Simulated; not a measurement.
# Pt2Cu2As2Se4, PBE: a self-consistent calculation at fixed positions

Program: an electronic-structure code (development build), plane waves with its own PAW datasets. The cell is a known structure type with other elements put in, then strained and with its atoms displaced. It was generated, and needn't be a real material.

## Input

Lengths are in Å, energies in eV and positions fractional. Keys for the starting density, mixing and convergence are left out.

```yaml
crystal:
  lattice:
    - [-6.013588, 0.064454, 0.094542]
    - [-0.06068, -0.043697, 3.765443]
    - [-0.11777, 8.178585, 1.790372]
  atoms:
    - { symbol: Pt, position: [0.756114, 0.880513, 0.357386] }
    - { symbol: Pt, position: [0.241518, 0.229393, 0.629026] }
    - { symbol: Cu, position: [0.758166, 0.600546, 0.907402] }
    - { symbol: Cu, position: [0.255611, 0.517817, 0.087185] }
    - { symbol: As, position: [0.141309, 0.799969, 0.466957] }
    - { symbol: As, position: [0.632436, 0.255118, 0.539278] }
    - { symbol: Se, position: [0.347757, 0.638247, 0.830638] }
    - { symbol: Se, position: [0.836999, 0.441845, 0.174604] }
    - { symbol: Se, position: [0.355456, 0.922853, 0.229488] }
    - { symbol: Se, position: [0.863117, 0.164526, 0.759728] }
kpoints:
  mp_grid: { grid: [3, 5, 3], shift: [0.5, 0.0, 0.5] }
magnetization:
  spin_polarized: false
scf:
  occupations: { method: fermi_dirac }
  lower_state_search: "off"
hamiltonian:
  pseudopotentials: { kind: paw }
  xc: pbe
basis:
  ecutwfc: 420
```

## Result

- Free energy: -69887.0403 eV per cell, -6988.7040 eV per atom (its zero depends on the PAW datasets)
- Energy extrapolated to zero smearing: -69887.0066 eV per cell
- Valence electrons: 168
- k-points at the start of the run: 23
- Spin: not polarised

Electrons near each atom are the smooth valence density's integral over a sphere (radii in Å: Pt 1.40, Cu 1.40, As 1.40, Se 1.40). The spheres may overlap, only waves up to 11 Å⁻¹ are summed, and the values aren't ionic charges.

| Atom | Electrons |
|---|---|
| Pt 1 | 17.24 |
| Pt 2 | 17.29 |
| Cu 3 | 18.83 |
| Cu 4 | 18.98 |
| As 5 | 14.43 |
| As 6 | 14.38 |
| Se 7 | 15.25 |
| Se 8 | 15.31 |
| Se 9 | 15.30 |
| Se 10 | 15.33 |

Long-wave Fourier components of the smooth valence density, as its integral over the cell times exp(-iG·r), in electrons:

| h k l | d, Å | Re | Im |
|---|---|---|---|
| 0 0 1 | 8.197 | -1.43 | -0.03 |
| 1 0 0 | 6.010 | 0.88 | -0.38 |
| 1 0 1 | 4.899 | -2.58 | 1.46 |
| 1 0 -1 | 4.797 | -0.01 | -0.88 |
| 0 0 2 | 4.099 | -7.70 | -1.87 |
| 0 1 0 | 3.687 | -16.8 | 6.81 |
| 0 1 1 | 3.649 | -20.6 | 8.69 |
| 1 0 2 | 3.421 | -32.4 | -4.94 |
| 1 0 -2 | 3.352 | 30.4 | -3.56 |
| 1 1 0 | 3.180 | 9.93 | -2.91 |
| 1 1 1 | 3.171 | -4.11 | -1.39 |
| 0 1 -1 | 3.134 | -56.5 | 20.6 |
| 1 -1 0 | 3.106 | -12.0 | 3.59 |
| 1 -1 -1 | 3.071 | 8.01 | -2.75 |

This state isn't known to be the ground state.
